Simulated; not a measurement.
# Tm2S2, PBE: a self-consistent calculation at fixed positions

Program: an electronic-structure code (development build), plane waves with its own PAW datasets. The cell is a known structure type with other elements put in, at an estimated volume. It was generated, and needn't be a real material.

## Input

Lengths are in Å, energies in eV and positions fractional. Keys for the starting density, mixing and convergence are left out.

```yaml
crystal:
  lattice:
    - [2.796061, 2.796061, 5.592122]
    - [-2.796061, 2.796061, 0.0]
    - [2.796061, 2.796061, 0.0]
  atoms:
    - { symbol: Tm, position: [0.0, 0.0, 0.0], spin: 2.0 }
    - { symbol: Tm, position: [0.5, 0.5, 0.0], spin: -2.0 }
    - { symbol: S, position: [0.0, 0.5, 0.5], spin: 0.0 }
    - { symbol: S, position: [0.5, 0.0, 0.5], spin: 0.0 }
kpoints:
  mp_grid: { grid: [3, 5, 6], shift: [0.5, 0.5, 0.0] }
magnetization:
  spin_polarized: true
scf:
  occupations: { method: fermi_dirac }
hamiltonian:
  pseudopotentials: { kind: paw }
  xc: pbe
basis:
  ecutwfc: 420
```

## Result

- Free energy: -27636.0150 eV per cell, -6909.0037 eV per atom (its zero depends on the PAW datasets)
- Energy extrapolated to zero smearing: -27635.8026 eV per cell
- Valence electrons: 58
- k-points at the start of the run: 46 (the crystal's symmetry wasn't imposed)
- Spin: collinear
- Total spin moment of the cell: about 2.3 μB

Electrons near each atom are the smooth valence density's integral over a sphere (radii in Å: Tm 1.40, S 1.32). The spheres may overlap, only waves up to 11 Å⁻¹ are summed, and the values aren't ionic charges. The spin moments are the program's own, from other spheres that don't overlap.

| Atom | Electrons | Spin moment, μB |
|---|---|---|
| Tm 1 | 20.84 | 1.21 |
| Tm 2 | 20.84 | 1.21 |
| S 3 | 5.44 | 0.00 |
| S 4 | 5.44 | 0.00 |

Long-wave Fourier components of the smooth valence density, as its integral over the cell times exp(-iG·r), in electrons:

| h k l | d, Å | Re | Im |
|---|---|---|---|
| 0 0 1 | 3.229 | 26.9 | 0.00 |
| 1 1 0 | 3.229 | 26.9 | 0.00 |
| 1 -1 0 | 3.229 | 26.9 | 0.00 |
| 2 0 1 | 3.229 | 26.9 | 0.00 |
| 1 1 1 | 2.796 | 35.0 | 0.00 |
| 1 -1 1 | 2.796 | 35.0 | 0.00 |
| 2 0 0 | 2.796 | 35.0 | 0.00 |
| 0 2 0 | 1.977 | 24.5 | 0.00 |
| 1 1 -1 | 1.977 | 24.5 | 0.00 |
| 1 -1 -1 | 1.977 | 24.5 | 0.00 |
| 2 0 2 | 1.977 | 24.5 | 0.00 |
| 3 1 1 | 1.977 | 24.5 | 0.00 |
| 3 -1 1 | 1.977 | 24.5 | 0.00 |
| 0 2 1 | 1.686 | 18.9 | 0.00 |

This state isn't known to be the ground state. An open f shell has many self-consistent states, and a run often ends in a higher one.
